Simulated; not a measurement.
# Pd2Th4, r2SCAN: a self-consistent calculation at fixed positions

Program: an electronic-structure code (development build), plane waves with its own PAW datasets. The cell is a known structure type with other elements put in, at an estimated volume. It was generated, and needn't be a real material.

## Input

Lengths are in Å, energies in eV and positions fractional. Keys for the starting density, mixing and convergence are left out.

```yaml
crystal:
  lattice:
    - [0.0, 0.0, 5.91371715]
    - [3.97157204, -3.97157204, 2.95685858]
    - [3.97157204, 3.97157204, -2.95685858]
  atoms:
    - { symbol: Pd, position: [0.25, 0.0, 0.0] }
    - { symbol: Pd, position: [0.75, 0.0, 0.0] }
    - { symbol: Th, position: [0.658, 0.5, 0.816] }
    - { symbol: Th, position: [0.158, 0.184, 0.5] }
    - { symbol: Th, position: [0.342, 0.5, 0.184] }
    - { symbol: Th, position: [0.842, 0.816, 0.5] }
kpoints:
  mp_grid: { grid: [4, 3, 3], shift: [0.5, 0.0, 0.0] }
magnetization:
  spin_polarized: false
scf:
  occupations: { method: fermi_dirac }
  lower_state_search: "off"
hamiltonian:
  pseudopotentials: { kind: paw }
  xc: r2scan
basis:
  ecutwfc: 500
```

## Result

- Free energy: -66951.6281 eV per cell, -11158.6047 eV per atom (its zero depends on the PAW datasets)
- Energy extrapolated to zero smearing: -66951.4982 eV per cell
- Valence electrons: 84
- k-points at the start of the run: 12
- Spin: not polarised

Electrons near each atom are the smooth valence density's integral over a sphere (radii in Å: Pd 1.40, Th 1.40). The spheres may overlap, only waves up to 11 Å⁻¹ are summed, and the values aren't ionic charges.

| Atom | Electrons |
|---|---|
| Pd 1 | 17.21 |
| Pd 2 | 17.21 |
| Th 3 | 8.44 |
| Th 4 | 8.44 |
| Th 5 | 8.44 |
| Th 6 | 8.44 |

Long-wave Fourier components of the smooth valence density, as its integral over the cell times exp(-iG·r), in electrons:

| h k l | d, Å | Re | Im |
|---|---|---|---|
| 0 1 0 | 5.617 | 21.6 | 0.00 |
| 0 0 1 | 5.617 | 21.6 | 0.00 |
| 0 1 1 | 3.972 | 18.5 | 0.00 |
| 0 1 -1 | 3.972 | 18.5 | 0.00 |
| 1 0 -2 | 3.045 | 11.7 | 0.00 |
| 1 1 1 | 3.045 | 11.6 | 0.00 |
| 1 1 -2 | 3.045 | -11.6 | 0.00 |
| 1 2 0 | 3.045 | -11.7 | 0.00 |
| 1 2 -1 | 3.045 | 11.6 | 0.00 |
| 1 -1 -1 | 3.045 | -11.6 | 0.00 |
| 1 0 1 | 3.045 | -11.7 | 0.00 |
| 1 -1 0 | 3.045 | 11.7 | 0.00 |
| 2 1 -1 | 2.957 | -8.79 | 0.00 |
| 0 2 0 | 2.808 | 24.2 | 0.00 |

This state isn't known to be the ground state.
